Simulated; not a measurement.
# Y4Zr2, r2SCAN: a self-consistent calculation at fixed positions

Program: an electronic-structure code (development build), plane waves with its own PAW datasets. The cell is a known structure type with other elements put in, at an estimated volume. It was generated, and needn't be a real material.

## Input

Lengths are in Å, energies in eV and positions fractional. Keys for the starting density, mixing and convergence are left out.

```yaml
crystal:
  lattice:
    - [0.0, 4.421153, 4.421153]
    - [4.421153, 0.0, 4.421153]
    - [4.421153, 4.421153, 0.0]
  atoms:
    - { symbol: "Y", position: [0.625, 0.625, 0.625] }
    - { symbol: "Y", position: [0.125, 0.625, 0.625] }
    - { symbol: "Y", position: [0.625, 0.625, 0.125] }
    - { symbol: "Y", position: [0.625, 0.125, 0.625] }
    - { symbol: Zr, position: [0.0, 0.0, 0.0] }
    - { symbol: Zr, position: [0.25, 0.25, 0.25] }
kpoints:
  mp_grid: { grid: [4, 4, 4], shift: [0.0, 0.0, 0.0] }
magnetization:
  spin_polarized: false
scf:
  occupations: { method: gaussian, width: 0.207 }
  lower_state_search: "off"
hamiltonian:
  pseudopotentials: { kind: paw }
  xc: r2scan
basis:
  ecutwfc: 500
```

## Result

- Free energy: -23825.5013 eV per cell, -3970.9169 eV per atom (its zero depends on the PAW datasets)
- Energy extrapolated to zero smearing: -23825.3533 eV per cell
- Valence electrons: 68
- k-points at the start of the run: 8
- Spin: not polarised

Electrons near each atom are the smooth valence density's integral over a sphere (radii in Å: Y 1.40, Zr 1.40). The spheres may overlap, only waves up to 11 Å⁻¹ are summed, and the values aren't ionic charges.

| Atom | Electrons |
|---|---|
| Y 1 | 9.03 |
| Y 2 | 9.03 |
| Y 3 | 9.03 |
| Y 4 | 9.03 |
| Zr 5 | 9.67 |
| Zr 6 | 9.67 |

Long-wave Fourier components of the smooth valence density, as its integral over the cell times exp(-iG·r), in electrons:

| h k l | d, Å | Re | Im |
|---|---|---|---|
| 0 0 1 | 5.105 | -2.47 | 2.47 |
| 0 1 0 | 5.105 | -2.47 | 2.47 |
| 1 0 0 | 5.105 | -2.47 | 2.47 |
| 1 1 1 | 5.105 | -2.47 | -2.47 |
| 0 1 -1 | 3.126 | 12.2 | 0.00 |
| 1 0 -1 | 3.126 | 12.2 | 0.00 |
| 1 1 2 | 3.126 | 12.2 | 0.00 |
| 1 -1 0 | 3.126 | 12.2 | 0.00 |
| 1 2 1 | 3.126 | 12.2 | 0.00 |
| 2 1 1 | 3.126 | 12.2 | 0.00 |
| 1 1 -1 | 2.666 | 11.3 | -11.3 |
| 1 2 0 | 2.666 | 11.3 | 11.3 |
| 2 1 0 | 2.666 | 11.3 | 11.3 |
| 2 2 1 | 2.666 | 11.3 | -11.3 |

This state isn't known to be the ground state.
